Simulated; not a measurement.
# Y3In3Mg3, r2SCAN: a self-consistent calculation at fixed positions

Program: an electronic-structure code (development build), plane waves with its own PAW datasets. The cell is a known structure type with other elements put in, then strained and with its atoms displaced. It was generated, and needn't be a real material.

## Input

Lengths are in Å, energies in eV and positions fractional. Keys for the starting density, mixing and convergence are left out.

```yaml
crystal:
  lattice:
    - [3.68315, 6.402615, -0.001133]
    - [-3.69866, 6.41157, 5.7e-05]
    - [-0.000724, -0.000377, 4.476347]
  atoms:
    - { symbol: "Y", position: [0.553545, 0.415009, 0.490538] }
    - { symbol: "Y", position: [0.450828, 0.976172, 0.524333] }
    - { symbol: "Y", position: [0.982265, 0.621049, 0.479496] }
    - { symbol: In, position: [0.336172, 0.334507, 0.994379] }
    - { symbol: In, position: [0.658218, 0.660299, 0.002247] }
    - { symbol: In, position: [0.999125, 0.024168, 0.477988] }
    - { symbol: Mg, position: [0.233463, 0.772272, 0.003227] }
    - { symbol: Mg, position: [0.744077, 0.989268, 0.981027] }
    - { symbol: Mg, position: [0.998847, 0.236725, 0.979421] }
kpoints:
  mp_grid: { grid: [3, 3, 4], shift: [0.5, 0.0, 0.0] }
magnetization:
  spin_polarized: false
scf:
  occupations: { method: fermi_dirac }
  lower_state_search: "off"
hamiltonian:
  pseudopotentials: { kind: paw }
  xc: r2scan
basis:
  ecutwfc: 500
```

## Result

- Free energy: -34197.5002 eV per cell, -3799.7222 eV per atom (its zero depends on the PAW datasets)
- Energy extrapolated to zero smearing: -34197.4524 eV per cell
- Valence electrons: 102
- k-points at the start of the run: 19
- Spin: not polarised

Electrons near each atom are the smooth valence density's integral over a sphere (radii in Å: Y 1.40, In 1.40, Mg 1.40). The spheres may overlap, only waves up to 11 Å⁻¹ are summed, and the values aren't ionic charges.

| Atom | Electrons |
|---|---|
| Y 1 | 8.85 |
| Y 2 | 8.86 |
| Y 3 | 8.82 |
| In 4 | 11.73 |
| In 5 | 11.76 |
| In 6 | 11.74 |
| Mg 7 | 9.05 |
| Mg 8 | 9.09 |
| Mg 9 | 9.03 |

Long-wave Fourier components of the smooth valence density, as the integral over the cell of the density times exp(-iG·r), in electrons:

| h k l | d, Å | Re | Im |
|---|---|---|---|
| 1 1 0 | 6.407 | 3.50 | 0.89 |
| 0 1 0 | 6.403 | 5.03 | 1.62 |
| 1 0 0 | 6.390 | 0.74 | 1.20 |
| 0 0 1 | 4.476 | 12.6 | 0.46 |
| 1 2 0 | 3.701 | 9.83 | -2.16 |
| 2 1 0 | 3.693 | 13.1 | -8.22 |
| 1 -1 0 | 3.691 | 13.8 | 4.15 |
| 1 1 -1 | 3.670 | -5.14 | 0.52 |
| 1 1 1 | 3.669 | -4.14 | -3.64 |
| 0 1 1 | 3.669 | -3.28 | 1.24 |
| 0 1 -1 | 3.668 | -6.30 | -1.91 |
| 1 0 -1 | 3.667 | -4.14 | 0.71 |
| 1 0 1 | 3.666 | -4.54 | -2.86 |
| 2 2 0 | 3.204 | 0.99 | -5.13 |

This state isn't known to be the ground state.
